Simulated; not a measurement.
# NaSm2ReC6, a composed functional +U: a self-consistent calculation at fixed positions

Program: an electronic-structure code (development build), plane waves with its own PAW datasets. The cell is a known structure type with other elements put in, at an estimated volume. It was generated, and needn't be a real material.

## Input

Lengths are in Å, energies in eV and positions fractional. Keys for the starting density, mixing and convergence are left out.

```yaml
crystal:
  lattice:
    - [0.0, 3.943086, 3.943086]
    - [3.943086, 0.0, 3.943086]
    - [3.943086, 3.943086, 0.0]
  atoms:
    - { symbol: Na, position: [0.5, 0.5, 0.5] }
    - { symbol: Sm, position: [0.25, 0.25, 0.25] }
    - { symbol: Sm, position: [0.75, 0.75, 0.75] }
    - { symbol: Re, position: [0.0, 0.0, 0.0] }
    - { symbol: C, position: [0.776, 0.224, 0.224] }
    - { symbol: C, position: [0.224, 0.776, 0.224] }
    - { symbol: C, position: [0.224, 0.776, 0.776] }
    - { symbol: C, position: [0.776, 0.224, 0.776] }
    - { symbol: C, position: [0.224, 0.224, 0.776] }
    - { symbol: C, position: [0.776, 0.776, 0.224] }
kpoints:
  mp_grid: { grid: [4, 4, 4], shift: [0.0, 0.0, 0.0] }
magnetization:
  spin_polarized: false
scf:
  occupations: { method: gaussian, width: 0.0716 }
hamiltonian:
  pseudopotentials: { kind: paw }
  xc: { exchange: r2scan, correlation: pbe }
  hubbard:
    projectors: all-electron-ortho-atomic
    sites:
      - { species: Re, l: d, u_eff: 2.0 }
      - { species: Sm, l: f, u_eff: 5.34 }
basis:
  ecutwfc: 500
```

## Result

- Free energy: -30357.4548 eV per cell, -3035.7455 eV per atom (its zero depends on the PAW datasets)
- Energy extrapolated to zero smearing: -30357.4432 eV per cell
- Valence electrons: 80
- k-points at the start of the run: 36 (the crystal's symmetry wasn't imposed)
- Spin: not polarised

Electrons near each atom are the smooth valence density's integral over a sphere (radii in Å: Na 1.40, Sm 1.40, Re 1.40, C 1.06). The spheres may overlap, only waves up to 11 Å⁻¹ are summed, and the values aren't ionic charges.

| Atom | Electrons |
|---|---|
| Na 1 | 9.26 |
| Sm 2 | 13.76 |
| Sm 3 | 13.76 |
| Re 4 | 16.64 |
| C 5 | 3.92 |
| C 6 | 3.92 |
| C 7 | 3.92 |
| C 8 | 3.92 |
| C 9 | 3.92 |
| C 10 | 3.92 |

Eigenvalues of the Hubbard occupation matrices (for one spin):

- Sm 2 4f: 0.01 0.01 0.01 0.01 0.94 0.94 0.94
- Sm 3 4f: 0.01 0.01 0.01 0.01 0.94 0.94 0.94
- Re 4 5d: 0.52 0.52 0.52 0.62 0.62

Long-wave Fourier components of the smooth valence density, as its integral over the cell times exp(-iG·r), in electrons:

| h k l | d, Å | Re | Im |
|---|---|---|---|
| 0 0 1 | 4.553 | 6.53 | 0.00 |
| 0 1 0 | 4.553 | 6.53 | 0.00 |
| 1 0 0 | 4.553 | 6.53 | 0.00 |
| 1 1 1 | 4.553 | 6.53 | 0.00 |
| 0 1 1 | 3.943 | 2.27 | 0.00 |
| 1 0 1 | 3.943 | 2.27 | 0.00 |
| 1 1 0 | 3.943 | 2.27 | 0.00 |
| 0 1 -1 | 2.788 | 26.4 | 0.00 |
| 1 0 -1 | 2.788 | 26.4 | 0.00 |
| 1 1 2 | 2.788 | 26.4 | 0.00 |
| 1 2 1 | 2.788 | 26.4 | 0.00 |
| 1 -1 0 | 2.788 | 26.4 | 0.00 |
| 2 1 1 | 2.788 | 26.4 | 0.00 |
| 0 1 2 | 2.378 | -0.34 | 0.00 |

This state isn't known to be the ground state.
